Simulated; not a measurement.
# Si2Se4, PBE0: a self-consistent calculation at fixed positions

Program: an electronic-structure code (development build), plane waves with its own PAW datasets. The cell is strained, with displaced atoms. It was generated, and needn't be a real material.

## Input

Lengths are in Å, energies in eV and positions fractional. Keys for the starting density, mixing and convergence are left out.

```yaml
crystal:
  lattice:
    - [-0.073285, -0.011856, 5.721655]
    - [4.634553, -2.915354, 2.806351]
    - [4.738397, 2.964615, -2.927457]
  atoms:
    - { symbol: Si, position: [0.223333, 0.034365, 0.999562] }
    - { symbol: Si, position: [0.777098, 0.979323, 0.029214] }
    - { symbol: Se, position: [0.23651, 0.907137, 0.344372] }
    - { symbol: Se, position: [0.763613, 0.116636, 0.647632] }
    - { symbol: Se, position: [0.296887, 0.351852, 0.903301] }
    - { symbol: Se, position: [0.712371, 0.690346, 0.09043] }
kpoints:
  mp_grid: { grid: [3, 2, 2], shift: [0, 0, 0] }
magnetization:
  spin_polarized: false
scf:
  occupations: { method: fermi_dirac, width: 0.0727 }
hamiltonian:
  pseudopotentials: { kind: paw }
  xc: pbe0
basis:
  ecutwfc: 420
```

## Result

The hybrid ran on the mesh above. Its free energy and density were then corrected to a 5×4×4 mesh, by adding the change that a PBE run showed between the two meshes.

- Free energy: -23156.7685 eV per cell, -3859.4614 eV per atom (its zero depends on the PAW datasets)
- Valence electrons: 72
- k-points at the start of the run: 8
- Spin: not polarised

Electrons near each atom are the smooth valence density's integral over a sphere (radii in Å: Si 1.40, Se 1.40). The spheres may overlap, only waves up to 11 Å⁻¹ are summed, and the values aren't ionic charges.

| Atom | Electrons |
|---|---|
| Si 1 | 3.88 |
| Si 2 | 4.17 |
| Se 3 | 15.30 |
| Se 4 | 15.12 |
| Se 5 | 15.21 |
| Se 6 | 15.39 |

Long-wave Fourier components of the smooth valence density, as its integral over the cell times exp(-iG·r), in electrons:

| h k l | d, Å | Re | Im |
|---|---|---|---|
| 0 0 1 | 4.997 | 11.7 | -0.34 |
| 0 1 0 | 4.950 | 13.0 | -0.10 |
| 1 0 -1 | 4.939 | 0.58 | 0.49 |
| 1 1 0 | 4.827 | -0.91 | 1.80 |
| 0 1 1 | 4.685 | 7.78 | -0.84 |
| 1 1 -1 | 4.104 | -0.33 | 0.44 |
| 1 0 0 | 4.088 | -3.88 | 0.22 |
| 1 0 -2 | 3.127 | -43.8 | 2.62 |
| 1 -1 -1 | 3.097 | 43.5 | 2.93 |
| 1 1 1 | 3.063 | -43.2 | 4.18 |
| 1 2 0 | 3.049 | 41.2 | -9.34 |
| 0 1 -1 | 2.934 | -37.2 | 4.99 |
| 2 1 -1 | 2.860 | 40.2 | -6.71 |
| 1 -1 -2 | 2.772 | -0.16 | 0.62 |

This state isn't known to be the ground state.
